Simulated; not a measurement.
# Cs4In4Mn2, a composed functional: a self-consistent calculation at fixed positions

Program: an electronic-structure code (development build), plane waves with its own PAW datasets. The cell is a slab in vacuum. It was generated, and needn't be a real material.

## Input

Lengths are in Å, energies in eV and positions fractional. Keys for the starting density, mixing and convergence are left out.

```yaml
crystal:
  lattice:
    - [9.213461, 0.0, 0.0]
    - [-2.828321, 6.562967, 0.0]
    - [0.0, 0.0, 18.854602]
  atoms:
    - { symbol: Cs, position: [0.661818, 0.313479, 0.297782] }
    - { symbol: Cs, position: [0.89462, 0.942164, 0.162631] }
    - { symbol: Cs, position: [0.748982, 0.377494, 0.036568] }
    - { symbol: Cs, position: [0.361502, 0.677884, 0.054441] }
    - { symbol: In, position: [0.206003, 0.104762, 0.333834] }
    - { symbol: In, position: [0.352419, 0.17778, 0.126567] }
    - { symbol: In, position: [0.518622, 0.751753, 0.259368] }
    - { symbol: In, position: [0.030994, 0.516108, 0.195389] }
    - { symbol: Mn, position: [0.274428, 0.404857, 0.227829], spin: 4.5 }
    - { symbol: Mn, position: [0.275232, 0.885734, 0.229975], spin: 4.5 }
kpoints:
  mp_grid: { grid: [2, 3, 1], shift: [0.0, 0.5, 0.0] }
magnetization:
  spin_polarized: true
scf:
  occupations: { method: fermi_dirac }
hamiltonian:
  pseudopotentials: { kind: paw }
  xc:
    exchange: { pbe: { weight: 1.0, kappa: 1.209, mu: 0.2055 } }
    correlation: lda
basis:
  ecutwfc: 420
```

## Result

- Free energy: -53338.2902 eV per cell, -5333.8290 eV per atom (its zero depends on the PAW datasets)
- Energy extrapolated to zero smearing: -53338.1021 eV per cell
- Valence electrons: 118
- k-points at the start of the run: 4
- Spin: collinear
- Total spin moment of the cell: about 6.8 μB

Electrons near each atom are the smooth valence density's integral over a sphere (radii in Å: Cs 1.40, In 1.40, Mn 1.40). The spheres may overlap, only waves up to 11 Å⁻¹ are summed, and the values aren't ionic charges. The spin moments are the program's own, from other spheres that don't overlap.

| Atom | Electrons | Spin moment, μB |
|---|---|---|
| Cs 1 | 6.70 | -0.02 |
| Cs 2 | 6.71 | -0.02 |
| Cs 3 | 6.68 | -0.01 |
| Cs 4 | 6.70 | -0.02 |
| In 5 | 11.39 | -0.01 |
| In 6 | 11.48 | -0.04 |
| In 7 | 11.47 | -0.04 |
| In 8 | 11.50 | -0.06 |
| Mn 9 | 14.07 | 3.65 |
| Mn 10 | 14.05 | 3.71 |

Long-wave Fourier components of the smooth valence density, as its integral over the cell times exp(-iG·r), in electrons:

| h k l | d, Å | Re | Im |
|---|---|---|---|
| 0 0 1 | 18.855 | 28.5 | -95.2 |
| 0 0 2 | 9.427 | -52.7 | -26.6 |
| 1 0 0 | 8.461 | -11.5 | -37.7 |
| 1 0 1 | 7.720 | -38.4 | 4.60 |
| 1 0 -1 | 7.720 | 32.4 | -10.9 |
| 1 -1 0 | 6.604 | -1.87 | -5.54 |
| 0 1 0 | 6.563 | -2.38 | -5.85 |
| 1 0 2 | 6.297 | -5.72 | 25.5 |
| 1 0 -2 | 6.297 | 10.4 | 28.9 |
| 0 0 3 | 6.285 | -8.23 | 27.7 |
| 1 -1 1 | 6.232 | -9.45 | -0.81 |
| 1 -1 -1 | 6.232 | -5.26 | 0.50 |
| 0 1 1 | 6.198 | -10.8 | -0.34 |
| 0 1 -1 | 6.198 | -5.98 | 0.65 |

This state isn't known to be the ground state.
